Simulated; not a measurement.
# Rh3Mn9N3, r2SCAN: a self-consistent calculation at fixed positions

Program: an electronic-structure code (development build), plane waves with its own PAW datasets. The cell is a slab in vacuum. It was generated, and needn't be a real material.

## Input

Lengths are in Å, energies in eV and positions fractional. Keys for the starting density, mixing and convergence are left out.

```yaml
crystal:
  lattice:
    - [3.918239, 0.0, 0.0]
    - [0.02341, 3.944854, 0.0]
    - [0.0, 0.0, 24.3569]
  atoms:
    - { symbol: Rh, position: [0.039983, 0.010635, 0.123493] }
    - { symbol: Rh, position: [0.034265, 0.992811, 0.288015] }
    - { symbol: Rh, position: [0.051476, 0.025292, 0.453728] }
    - { symbol: Mn, position: [0.490944, 0.009692, 0.041899] }
    - { symbol: Mn, position: [0.522213, 0.998098, 0.203681] }
    - { symbol: Mn, position: [0.565493, 0.00641, 0.370205] }
    - { symbol: Mn, position: [0.509192, 0.50029, 0.122314] }
    - { symbol: Mn, position: [0.53194, 0.507177, 0.288077] }
    - { symbol: Mn, position: [0.556316, 0.531974, 0.455046] }
    - { symbol: Mn, position: [0.987712, 0.495335, 0.039206] }
    - { symbol: Mn, position: [0.025094, 0.495436, 0.204217] }
    - { symbol: Mn, position: [0.021663, 0.51366, 0.371683] }
    - { symbol: "N", position: [0.503639, 0.505535, 0.040165] }
    - { symbol: "N", position: [0.529257, 0.493219, 0.208534] }
    - { symbol: "N", position: [0.546449, 0.523323, 0.373771] }
kpoints:
  mp_grid: { grid: [5, 5, 1], shift: [0.5, 0.0, 0.0] }
magnetization:
  spin_polarized: false
scf:
  occupations: { method: fermi_dirac }
  lower_state_search: "off"
hamiltonian:
  pseudopotentials: { kind: paw }
  xc: r2scan
basis:
  ecutwfc: 500
```

## Result

- Free energy: -55524.4938 eV per cell, -3701.6329 eV per atom (its zero depends on the PAW datasets)
- Energy extrapolated to zero smearing: -55523.9755 eV per cell
- Valence electrons: 201
- k-points at the start of the run: 13
- Spin: not polarised

Electrons near each atom are the smooth valence density's integral over a sphere (radii in Å: Rh 1.40, Mn 1.40, N 1.02). The spheres may overlap, only waves up to 11 Å⁻¹ are summed, and the values aren't ionic charges.

| Atom | Electrons |
|---|---|
| Rh 1 | 16.14 |
| Rh 2 | 16.12 |
| Rh 3 | 15.98 |
| Mn 4 | 14.65 |
| Mn 5 | 14.80 |
| Mn 6 | 14.81 |
| Mn 7 | 14.67 |
| Mn 8 | 14.70 |
| Mn 9 | 14.30 |
| Mn 10 | 14.66 |
| Mn 11 | 14.83 |
| Mn 12 | 14.88 |
| N 13 | 5.01 |
| N 14 | 5.10 |
| N 15 | 5.10 |

Long-wave Fourier components of the smooth valence density, as its integral over the cell times exp(-iG·r), in electrons:

| h k l | d, Å | Re | Im |
|---|---|---|---|
| 0 0 1 | 24.357 | 4.18 | -129 |
| 0 0 2 | 12.178 | -1.20 | -0.87 |
| 0 0 3 | 8.119 | 3.59 | -45.0 |
| 0 0 4 | 6.089 | -2.13 | 0.12 |
| 0 0 5 | 4.871 | 7.95 | -28.3 |
| 0 0 6 | 4.059 | -0.36 | -8.83 |
| 0 1 0 | 3.945 | -8.60 | 0.41 |
| 1 0 0 | 3.918 | -8.03 | 2.26 |
| 0 1 1 | 3.894 | -1.89 | 2.17 |
| 0 1 -1 | 3.894 | -3.46 | -8.14 |
| 1 0 1 | 3.868 | -2.18 | 1.01 |
| 1 0 -1 | 3.868 | -5.24 | -9.46 |
| 0 1 2 | 3.753 | -3.78 | -1.40 |
| 0 1 -2 | 3.753 | 2.68 | -1.04 |

This state isn't known to be the ground state.
